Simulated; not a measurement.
# Cu2Ga2S4, PBE: a self-consistent calculation at fixed positions

Program: an electronic-structure code (development build), plane waves with its own PAW datasets. The cell matches entry 9009886 of the Crystallography Open Database, at 0.999 times its volume per atom.

## Input

Lengths are in Å, energies in eV and positions fractional. Keys for the starting density, mixing and convergence are left out.

```yaml
crystal:
  lattice:
    - [0.0, 5.345969, 0.0]
    - [5.345969, 0.0, 0.0]
    - [2.672985, 2.672985, -5.235739]
  atoms:
    - { symbol: Cu, position: [0.0, 0.0, 0.0] }
    - { symbol: Cu, position: [0.75, 0.25, 0.5] }
    - { symbol: Ga, position: [0.5, 0.5, 0.0] }
    - { symbol: Ga, position: [0.25, 0.75, 0.5] }
    - { symbol: S, position: [0.375, 0.37885, 0.75] }
    - { symbol: S, position: [0.62115, 0.125, 0.25] }
    - { symbol: S, position: [0.875, 0.87115, 0.75] }
    - { symbol: S, position: [0.12885, 0.625, 0.25] }
kpoints:
  mp_grid: { grid: [4, 4, 4], shift: [0.0, 0.0, 0.5] }
magnetization:
  spin_polarized: false
scf:
  occupations: { method: fermi_dirac }
  lower_state_search: "off"
hamiltonian:
  pseudopotentials: { kind: paw }
  xc: pbe
basis:
  ecutwfc: 420
```

## Result

- Free energy: -24429.2654 eV per cell, -3053.6582 eV per atom (its zero depends on the PAW datasets)
- Energy extrapolated to zero smearing: -24429.2653 eV per cell
- Valence electrons: 88
- k-points at the start of the run: 11
- Spin: not polarised

Electrons near each atom are the smooth valence density's integral over a sphere (radii in Å: Cu 1.40, Ga 1.40, S 1.32). The spheres may overlap, only waves up to 11 Å⁻¹ are summed, and the values aren't ionic charges.

| Atom | Electrons |
|---|---|
| Cu 1 | 18.81 |
| Cu 2 | 18.81 |
| Ga 3 | 12.40 |
| Ga 4 | 12.40 |
| S 5 | 5.48 |
| S 6 | 5.48 |
| S 7 | 5.48 |
| S 8 | 5.48 |

Long-wave Fourier components of the smooth valence density, as its integral over the cell times exp(-iG·r), in electrons:

| h k l | d, Å | Re | Im |
|---|---|---|---|
| 0 1 0 | 4.761 | 5.87 | -5.87 |
| 0 1 1 | 4.761 | 5.87 | 5.87 |
| 1 0 0 | 4.761 | 5.87 | 5.87 |
| 1 0 1 | 4.761 | 5.87 | -5.87 |
| 1 1 2 | 3.065 | 47.7 | -10.9 |
| 1 1 0 | 3.065 | 47.7 | 10.9 |
| 1 -1 1 | 3.065 | 47.7 | 10.9 |
| 1 -1 -1 | 3.065 | 47.7 | -10.9 |
| 0 1 2 | 2.923 | 5.65 | -5.65 |
| 0 1 -1 | 2.923 | 5.65 | 5.65 |
| 1 0 2 | 2.923 | 5.65 | 5.65 |
| 1 0 -1 | 2.923 | 5.65 | -5.65 |
| 0 2 1 | 2.673 | 36.1 | 0.00 |
| 2 0 1 | 2.673 | 36.1 | 0.00 |

This state isn't known to be the ground state.
